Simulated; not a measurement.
# S6PdTa2, r2SCAN: a self-consistent calculation at fixed positions

Program: an electronic-structure code (development build), plane waves with its own PAW datasets. The cell is strained, with displaced atoms. It was generated, and needn't be a real material.

## Input

Lengths are in Å, energies in eV and positions fractional. Keys for the starting density, mixing and convergence are left out.

```yaml
crystal:
  lattice:
    - [-0.00937, 3.191011, 0.007]
    - [5.714031, -1.612382, 0.014746]
    - [-1.555987, 1.580783, -8.741151]
  atoms:
    - { symbol: S, position: [0.991227, 0.773475, 0.763] }
    - { symbol: S, position: [0.976273, 0.216602, 0.242166] }
    - { symbol: Pd, position: [0.961788, 0.0067, 0.01336] }
    - { symbol: S, position: [0.730491, 0.697146, 0.146739] }
    - { symbol: S, position: [0.202461, 0.310138, 0.874845] }
    - { symbol: Ta, position: [0.281014, 0.93673, 0.294189] }
    - { symbol: Ta, position: [0.681337, 0.088111, 0.69915] }
    - { symbol: S, position: [0.288233, 0.196843, 0.538526] }
    - { symbol: S, position: [0.626613, 0.782327, 0.457657] }
kpoints:
  mp_grid: { grid: [6, 3, 2], shift: [0.5, 0.0, 0.5] }
magnetization:
  spin_polarized: false
scf:
  occupations: { method: fermi_dirac, width: 0.0108 }
  lower_state_search: "off"
hamiltonian:
  pseudopotentials: { kind: paw }
  xc: r2scan
basis:
  ecutwfc: 500
```

## Result

- Free energy: -32316.3003 eV per cell, -3590.7000 eV per atom (its zero depends on the PAW datasets)
- Energy extrapolated to zero smearing: -32316.3003 eV per cell
- Valence electrons: 80
- k-points at the start of the run: 18
- Spin: not polarised

Electrons near each atom are the smooth valence density's integral over a sphere (radii in Å: S 1.32, Pd 1.40, Ta 1.40). The spheres may overlap, only waves up to 11 Å⁻¹ are summed, and the values aren't ionic charges.

| Atom | Electrons |
|---|---|
| S 1 | 5.41 |
| S 2 | 5.77 |
| Pd 3 | 17.75 |
| S 4 | 5.68 |
| S 5 | 5.58 |
| Ta 6 | 11.80 |
| Ta 7 | 11.58 |
| S 8 | 5.82 |
| S 9 | 5.60 |

Long-wave Fourier components of the smooth valence density, as its integral over the cell times exp(-iG·r), in electrons:

| h k l | d, Å | Re | Im |
|---|---|---|---|
| 0 0 1 | 8.740 | 7.27 | -2.19 |
| 0 1 0 | 5.618 | 34.9 | -1.75 |
| 0 1 -1 | 5.162 | -2.57 | 1.82 |
| 0 1 1 | 4.385 | 13.3 | -2.53 |
| 0 0 2 | 4.370 | -2.84 | -2.43 |
| 0 1 -2 | 3.792 | 4.01 | 2.13 |
| 0 1 2 | 3.186 | 0.32 | -3.08 |
| 1 -1 1 | 3.052 | 9.51 | 0.97 |
| 1 0 0 | 3.046 | 10.6 | 2.19 |
| 1 -1 0 | 3.006 | 11.1 | 3.34 |
| 1 0 1 | 2.991 | 9.17 | 1.96 |
| 0 0 3 | 2.913 | 12.2 | -1.38 |
| 0 2 -1 | 2.825 | 4.08 | 2.55 |
| 0 2 0 | 2.809 | 6.18 | -2.65 |

This state isn't known to be the ground state.
